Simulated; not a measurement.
# GaAg2Si2, r2SCAN: a self-consistent calculation at fixed positions

Program: an electronic-structure code (development build), plane waves with its own PAW datasets. The cell is a known structure type with other elements put in, at an estimated volume. It was generated, and needn't be a real material.

## Input

Lengths are in Å, energies in eV and positions fractional. Keys for the starting density, mixing and convergence are left out.

```yaml
crystal:
  lattice:
    - [0.0, 4.12827, 0.0]
    - [4.12827, 0.0, 0.0]
    - [2.064135, 2.064135, -4.977497]
  atoms:
    - { symbol: Ga, position: [0.0, 0.0, 0.0] }
    - { symbol: Ag, position: [0.75, 0.25, 0.5] }
    - { symbol: Ag, position: [0.25, 0.75, 0.5] }
    - { symbol: Si, position: [0.375, 0.375, 0.25] }
    - { symbol: Si, position: [0.625, 0.625, 0.75] }
kpoints:
  mp_grid: { grid: [5, 5, 4], shift: [0.5, 0.5, 0.0] }
magnetization:
  spin_polarized: false
scf:
  occupations: { method: fermi_dirac }
  lower_state_search: "off"
hamiltonian:
  pseudopotentials: { kind: paw }
  xc: r2scan
basis:
  ecutwfc: 500
```

## Result

- Free energy: -20273.6334 eV per cell, -4054.7267 eV per atom (its zero depends on the PAW datasets)
- Energy extrapolated to zero smearing: -20273.6111 eV per cell
- Valence electrons: 59
- k-points at the start of the run: 33
- Spin: not polarised

Electrons near each atom are the smooth valence density's integral over a sphere (radii in Å: Ga 1.40, Ag 1.40, Si 1.40). The spheres may overlap, only waves up to 11 Å⁻¹ are summed, and the values aren't ionic charges.

| Atom | Electrons |
|---|---|
| Ga 1 | 11.69 |
| Ag 2 | 18.56 |
| Ag 3 | 18.56 |
| Si 4 | 3.64 |
| Si 5 | 3.64 |

Long-wave Fourier components of the smooth valence density, as its integral over the cell times exp(-iG·r), in electrons:

| h k l | d, Å | Re | Im |
|---|---|---|---|
| 0 0 1 | 4.978 | -21.1 | 0.00 |
| 0 1 0 | 3.813 | 7.59 | 0.00 |
| 0 1 1 | 3.813 | 7.59 | 0.00 |
| 1 0 0 | 3.813 | 7.59 | 0.00 |
| 1 0 1 | 3.813 | 7.59 | 0.00 |
| 1 1 1 | 2.919 | -13.9 | 0.00 |
| 1 -1 0 | 2.919 | -13.9 | 0.00 |
| 0 1 2 | 2.586 | 9.17 | 0.00 |
| 0 1 -1 | 2.586 | 9.17 | 0.00 |
| 1 0 2 | 2.586 | 9.17 | 0.00 |
| 1 0 -1 | 2.586 | 9.17 | 0.00 |
| 1 1 0 | 2.518 | 29.9 | 0.00 |
| 1 1 2 | 2.518 | 29.9 | 0.00 |
| 1 -1 1 | 2.518 | 29.9 | 0.00 |

This state isn't known to be the ground state.
